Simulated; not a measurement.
# Zr2Fe4, a composed functional: a self-consistent calculation at fixed positions

Program: an electronic-structure code (development build), plane waves with its own PAW datasets. The cell is a known structure type with other elements put in, at an estimated volume. It was generated, and needn't be a real material.

## Input

Lengths are in Å, energies in eV and positions fractional. Keys for the starting density, mixing and convergence are left out.

```yaml
crystal:
  lattice:
    - [0.0, 3.394289, 3.394289]
    - [3.394289, 0.0, 3.394289]
    - [3.394289, 3.394289, 0.0]
  atoms:
    - { symbol: Zr, position: [0.0, 0.0, 0.0] }
    - { symbol: Zr, position: [0.25, 0.25, 0.25] }
    - { symbol: Fe, position: [0.625, 0.625, 0.625] }
    - { symbol: Fe, position: [0.125, 0.625, 0.625] }
    - { symbol: Fe, position: [0.625, 0.625, 0.125] }
    - { symbol: Fe, position: [0.625, 0.125, 0.625] }
kpoints:
  mp_grid: { grid: [5, 5, 5], shift: [0.0, 0.0, 0.0] }
magnetization:
  spin_polarized: false
scf:
  occupations: { method: fermi_dirac }
  lower_state_search: "off"
hamiltonian:
  pseudopotentials: { kind: paw }
  xc: { exchange: r2scan, correlation: pbesol }
basis:
  ecutwfc: 500
```

## Result

- Free energy: -26361.9448 eV per cell, -4393.6575 eV per atom (its zero depends on the PAW datasets)
- Energy extrapolated to zero smearing: -26361.8007 eV per cell
- Valence electrons: 88
- k-points at the start of the run: 10
- Spin: not polarised

Electrons near each atom are the smooth valence density's integral over a sphere (radii in Å: Zr 1.40, Fe 1.40). The spheres may overlap, only waves up to 11 Å⁻¹ are summed, and the values aren't ionic charges.

| Atom | Electrons |
|---|---|
| Zr 1 | 10.33 |
| Zr 2 | 10.33 |
| Fe 3 | 16.35 |
| Fe 4 | 16.35 |
| Fe 5 | 16.35 |
| Fe 6 | 16.35 |

Long-wave Fourier components of the smooth valence density, as its integral over the cell times exp(-iG·r), in electrons:

| h k l | d, Å | Re | Im |
|---|---|---|---|
| 0 0 1 | 3.919 | -10.7 | 10.7 |
| 0 1 0 | 3.919 | -10.7 | 10.7 |
| 1 0 0 | 3.919 | -10.7 | 10.7 |
| 1 1 1 | 3.919 | -10.7 | -10.7 |
| 0 1 -1 | 2.400 | 8.65 | 0.00 |
| 1 0 -1 | 2.400 | 8.65 | 0.00 |
| 1 1 2 | 2.400 | 8.65 | 0.00 |
| 1 2 1 | 2.400 | 8.65 | 0.00 |
| 1 -1 0 | 2.400 | 8.65 | 0.00 |
| 2 1 1 | 2.400 | 8.65 | 0.00 |
| 0 1 2 | 2.047 | 15.4 | 15.4 |
| 0 2 1 | 2.047 | 15.4 | 15.4 |
| 1 0 2 | 2.047 | 15.4 | 15.4 |
| 1 2 2 | 2.047 | 15.4 | -15.4 |

This state isn't known to be the ground state.
